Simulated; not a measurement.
# ErRbO2, r2SCAN0: a self-consistent calculation at fixed positions

Program: an electronic-structure code (development build), plane waves with its own PAW datasets. The cell is a known structure type with other elements put in, at an estimated volume. It was generated, and needn't be a real material.

## Input

Lengths are in Å, energies in eV and positions fractional. Keys for the starting density, mixing and convergence are left out.

```yaml
crystal:
  lattice:
    - [1.787854, 3.096653, 0.0]
    - [-1.787854, 3.096653, 0.0]
    - [0.0, -2.064435, 6.414916]
  atoms:
    - { symbol: Er, position: [0.5, 0.5, 0.5], spin: 3.0 }
    - { symbol: Rb, position: [0.0, 0.0, 0.0] }
    - { symbol: O, position: [0.22, 0.22, 0.66] }
    - { symbol: O, position: [0.78, 0.78, 0.34] }
kpoints:
  mp_grid: { grid: [4, 4, 2], shift: [0, 0, 0] }
magnetization:
  spin_polarized: true
scf:
  occupations: { method: fermi_dirac, width: 0.0178 }
hamiltonian:
  pseudopotentials: { kind: paw }
  xc: r2scan0
basis:
  ecutwfc: 500
```

## Result

The hybrid ran on the mesh above. Its free energy and density were then corrected to a 6×6×3 mesh, by adding the change that an r2SCAN run showed between the two meshes.

- Free energy: -16516.0299 eV per cell, -4129.0075 eV per atom (its zero depends on the PAW datasets)
- Valence electrons: 43
- k-points at the start of the run: 14
- Spin: collinear
- Total spin moment of the cell: about 3.0 μB

Electrons near each atom are the smooth valence density's integral over a sphere (radii in Å: Er 1.40, Rb 1.40, O 0.95). The spheres may overlap, only waves up to 11 Å⁻¹ are summed, and the values aren't ionic charges. The spin moments are the program's own, from other spheres that don't overlap.

| Atom | Electrons | Spin moment, μB |
|---|---|---|
| Er 1 | 19.89 | 2.98 |
| Rb 2 | 7.49 | 0.00 |
| O 3 | 5.72 | -0.01 |
| O 4 | 5.72 | -0.01 |

Long-wave Fourier components of the smooth valence density, as its integral over the cell times exp(-iG·r), in electrons:

| h k l | d, Å | Re | Im |
|---|---|---|---|
| 0 0 1 | 6.415 | -18.5 | 0.00 |
| 0 0 2 | 3.208 | 15.3 | 0.00 |
| 0 1 0 | 3.057 | -8.46 | 0.00 |
| 1 1 -1 | 3.057 | -8.46 | 0.00 |
| 1 0 0 | 3.057 | -8.46 | 0.00 |
| 1 1 0 | 2.948 | 9.73 | 0.00 |
| 0 1 -1 | 2.948 | 9.73 | 0.00 |
| 1 0 -1 | 2.948 | 9.73 | 0.00 |
| 1 1 -2 | 2.604 | 22.5 | 0.00 |
| 0 1 1 | 2.604 | 22.5 | 0.00 |
| 1 0 1 | 2.604 | 22.5 | 0.00 |
| 0 1 -2 | 2.413 | -3.15 | 0.00 |
| 1 1 1 | 2.413 | -3.15 | 0.00 |
| 1 0 -2 | 2.413 | -3.15 | 0.00 |

This state isn't known to be the ground state. A hybrid can settle in a wrong state on a partly filled d or f shell, so these values are doubtful.
